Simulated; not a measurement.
# ScMnS2, PBE: a self-consistent calculation at fixed positions

Program: an electronic-structure code (development build), plane waves with its own PAW datasets. The cell is a known structure type with other elements put in, then strained and with its atoms displaced. It was generated, and needn't be a real material.

## Input

Lengths are in Å, energies in eV and positions fractional. Keys for the starting density, mixing and convergence are left out.

```yaml
crystal:
  lattice:
    - [3.49764, -0.042025, -0.032294]
    - [-1.785215, 3.164545, 0.064568]
    - [-1.819089, 1.16951, 6.538822]
  atoms:
    - { symbol: Sc, position: [0.037861, 0.037182, 0.98467] }
    - { symbol: Mn, position: [0.54034, 0.535118, 0.509463] }
    - { symbol: S, position: [0.238027, 0.793918, 0.679291] }
    - { symbol: S, position: [0.66179, 0.183333, 0.291957] }
kpoints:
  mp_grid: { grid: [6, 6, 3], shift: [0.5, 0.0, 0.0] }
magnetization:
  spin_polarized: false
scf:
  occupations: { method: fermi_dirac }
  lower_state_search: "off"
hamiltonian:
  pseudopotentials: { kind: paw }
  xc: pbe
basis:
  ecutwfc: 420
```

## Result

- Free energy: -7841.4273 eV per cell, -1960.3568 eV per atom (its zero depends on the PAW datasets)
- Energy extrapolated to zero smearing: -7841.3419 eV per cell
- Valence electrons: 38
- k-points at the start of the run: 54
- Spin: not polarised

Electrons near each atom are the smooth valence density's integral over a sphere (radii in Å: Sc 1.40, Mn 1.40, S 1.32). The spheres may overlap, only waves up to 11 Å⁻¹ are summed, and the values aren't ionic charges.

| Atom | Electrons |
|---|---|
| Sc 1 | 9.41 |
| Mn 2 | 14.73 |
| S 3 | 5.50 |
| S 4 | 5.42 |

Long-wave Fourier components of the smooth valence density, as its integral over the cell times exp(-iG·r), in electrons:

| h k l | d, Å | Re | Im |
|---|---|---|---|
| 0 0 1 | 6.503 | -7.78 | 1.38 |
| 0 0 2 | 3.252 | 12.9 | -0.88 |
| 0 1 0 | 3.087 | -2.20 | 0.95 |
| 1 -1 -1 | 3.062 | -2.88 | -0.73 |
| 0 1 1 | 3.018 | 11.0 | -4.73 |
| 1 0 0 | 2.990 | -5.21 | 0.74 |
| 1 -1 0 | 2.917 | 11.5 | -1.63 |
| 1 0 -1 | 2.890 | 11.8 | -4.96 |
| 1 -1 -2 | 2.645 | 18.4 | -0.04 |
| 0 1 -1 | 2.605 | 17.6 | -3.36 |
| 1 0 1 | 2.571 | 17.7 | -2.25 |
| 0 1 2 | 2.485 | -2.21 | 3.19 |
| 1 0 -2 | 2.392 | -1.61 | -0.57 |
| 1 -1 1 | 2.385 | -2.53 | 1.77 |

This state isn't known to be the ground state.
